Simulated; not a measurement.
# Br8AuCd2Rb2, r2SCAN: a self-consistent calculation at fixed positions

Program: an electronic-structure code (development build), plane waves with its own PAW datasets. The cell is a known structure type with other elements put in, at an estimated volume. It was generated, and needn't be a real material.

## Input

Lengths are in Å, energies in eV and positions fractional. Keys for the starting density, mixing and convergence are left out.

```yaml
crystal:
  lattice:
    - [5.897176, 3.53124, 0.0]
    - [5.897176, -3.53124, 0.0]
    - [3.402888, 0.0, -9.609452]
  atoms:
    - { symbol: Br, position: [0.9144, 0.9144, 0.695] }
    - { symbol: Br, position: [0.0856, 0.0856, 0.305] }
    - { symbol: Au, position: [0.0, 0.0, 0.0] }
    - { symbol: Br, position: [0.3484, 0.3484, 0.4979] }
    - { symbol: Br, position: [0.6516, 0.6516, 0.5021] }
    - { symbol: Br, position: [0.8968, 0.373, 0.8663] }
    - { symbol: Br, position: [0.627, 0.1032, 0.1337] }
    - { symbol: Br, position: [0.1032, 0.627, 0.1337] }
    - { symbol: Br, position: [0.373, 0.8968, 0.8663] }
    - { symbol: Cd, position: [0.1321, 0.1321, 0.6074] }
    - { symbol: Cd, position: [0.8679, 0.8679, 0.3926] }
    - { symbol: Rb, position: [0.3973, 0.3973, 0.8335] }
    - { symbol: Rb, position: [0.6027, 0.6027, 0.1665] }
kpoints:
  mp_grid: { grid: [3, 3, 2], shift: [0.5, 0.5, 0.0] }
magnetization:
  spin_polarized: false
scf:
  occupations: { method: cold, width: 0.0122 }
  lower_state_search: "off"
hamiltonian:
  pseudopotentials: { kind: paw }
  xc: r2scan
basis:
  ecutwfc: 500
```

## Result

- Free energy: -58612.2401 eV per cell, -4508.6339 eV per atom (its zero depends on the PAW datasets)
- Energy extrapolated to zero smearing: -58612.2399 eV per cell
- Valence electrons: 133
- k-points at the start of the run: 8
- Spin: not polarised

Electrons near each atom are the smooth valence density's integral over a sphere (radii in Å: Br 1.40, Au 1.40, Cd 1.40, Rb 1.40). The spheres may overlap, only waves up to 11 Å⁻¹ are summed, and the values aren't ionic charges.

| Atom | Electrons |
|---|---|
| Br 1 | 6.14 |
| Br 2 | 6.14 |
| Au 3 | 18.12 |
| Br 4 | 6.14 |
| Br 5 | 6.14 |
| Br 6 | 6.21 |
| Br 7 | 6.21 |
| Br 8 | 6.21 |
| Br 9 | 6.21 |
| Cd 10 | 18.68 |
| Cd 11 | 18.68 |
| Rb 12 | 7.46 |
| Rb 13 | 7.46 |

Long-wave Fourier components of the smooth valence density, as its integral over the cell times exp(-iG·r), in electrons:

| h k l | d, Å | Re | Im |
|---|---|---|---|
| 0 0 1 | 9.610 | -3.59 | 0.00 |
| 0 1 0 | 5.961 | 33.4 | 0.00 |
| 1 0 0 | 5.961 | 33.4 | 0.00 |
| 1 1 1 | 5.708 | 38.3 | 0.00 |
| 1 1 0 | 5.559 | 15.8 | 0.00 |
| 0 1 1 | 5.528 | 14.9 | 0.00 |
| 1 0 1 | 5.528 | 14.9 | 0.00 |
| 0 0 2 | 4.805 | 16.6 | 0.00 |
| 0 1 -1 | 4.703 | -21.4 | 0.00 |
| 1 0 -1 | 4.703 | -21.4 | 0.00 |
| 1 1 2 | 4.442 | -11.5 | 0.00 |
| 1 1 -1 | 4.238 | 2.39 | 0.00 |
| 0 1 2 | 4.118 | -0.17 | 0.00 |
| 1 0 2 | 4.118 | -0.17 | 0.00 |

This state isn't known to be the ground state.
